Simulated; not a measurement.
# BaNi2Sb2, r2SCAN: a self-consistent calculation at fixed positions

Program: an electronic-structure code (development build), plane waves with its own PAW datasets. The cell is a known structure type with other elements put in, then strained and with its atoms displaced. It was generated, and needn't be a real material.

## Input

Lengths are in Å, energies in eV and positions fractional. Keys for the starting density, mixing and convergence are left out.

```yaml
crystal:
  lattice:
    - [0.001423, 4.487668, 0.001914]
    - [4.702716, 0.001423, 0.010532]
    - [2.339635, 2.242286, -5.392727]
  atoms:
    - { symbol: Ba, position: [0.002048, 0.978353, 0.004344] }
    - { symbol: Ni, position: [0.762692, 0.254061, 0.508296] }
    - { symbol: Ni, position: [0.198764, 0.731027, 0.499299] }
    - { symbol: Sb, position: [0.391536, 0.396367, 0.242072] }
    - { symbol: Sb, position: [0.626447, 0.672788, 0.763797] }
kpoints:
  mp_grid: { grid: [4, 4, 4], shift: [0.0, 0.5, 0.0] }
magnetization:
  spin_polarized: false
scf:
  occupations: { method: fermi_dirac }
  lower_state_search: "off"
hamiltonian:
  pseudopotentials: { kind: paw }
  xc: r2scan
basis:
  ecutwfc: 500
```

## Result

- Free energy: -30654.8067 eV per cell, -6130.9613 eV per atom (its zero depends on the PAW datasets)
- Energy extrapolated to zero smearing: -30654.7506 eV per cell
- Valence electrons: 76
- k-points at the start of the run: 32
- Spin: not polarised

Electrons near each atom are the smooth valence density's integral over a sphere (radii in Å: Ba 1.40, Ni 1.38, Sb 1.40). The spheres may overlap, only waves up to 11 Å⁻¹ are summed, and the values aren't ionic charges.

| Atom | Electrons |
|---|---|
| Ba 1 | 7.43 |
| Ni 2 | 17.45 |
| Ni 3 | 17.47 |
| Sb 4 | 13.32 |
| Sb 5 | 13.35 |

Long-wave Fourier components of the smooth valence density, as its integral over the cell times exp(-iG·r), in electrons:

| h k l | d, Å | Re | Im |
|---|---|---|---|
| 0 0 1 | 5.399 | -24.3 | 0.57 |
| 0 1 0 | 4.319 | -10.9 | 3.83 |
| 0 1 1 | 4.304 | -8.95 | 4.94 |
| 1 0 0 | 4.145 | -4.78 | 1.60 |
| 1 0 1 | 4.143 | -17.5 | 0.29 |
| 1 1 1 | 3.248 | -4.90 | -8.99 |
| 1 -1 0 | 3.246 | -5.70 | 0.35 |
| 0 1 -1 | 2.865 | 16.3 | -1.83 |
| 0 1 2 | 2.852 | 8.46 | -2.04 |
| 1 0 -1 | 2.809 | 8.85 | -1.02 |
| 1 0 2 | 2.807 | 20.4 | -0.70 |
| 1 1 0 | 2.788 | 27.3 | 4.79 |
| 1 -1 1 | 2.785 | 27.8 | 0.65 |
| 1 -1 -1 | 2.779 | 32.2 | 2.81 |

This state isn't known to be the ground state.
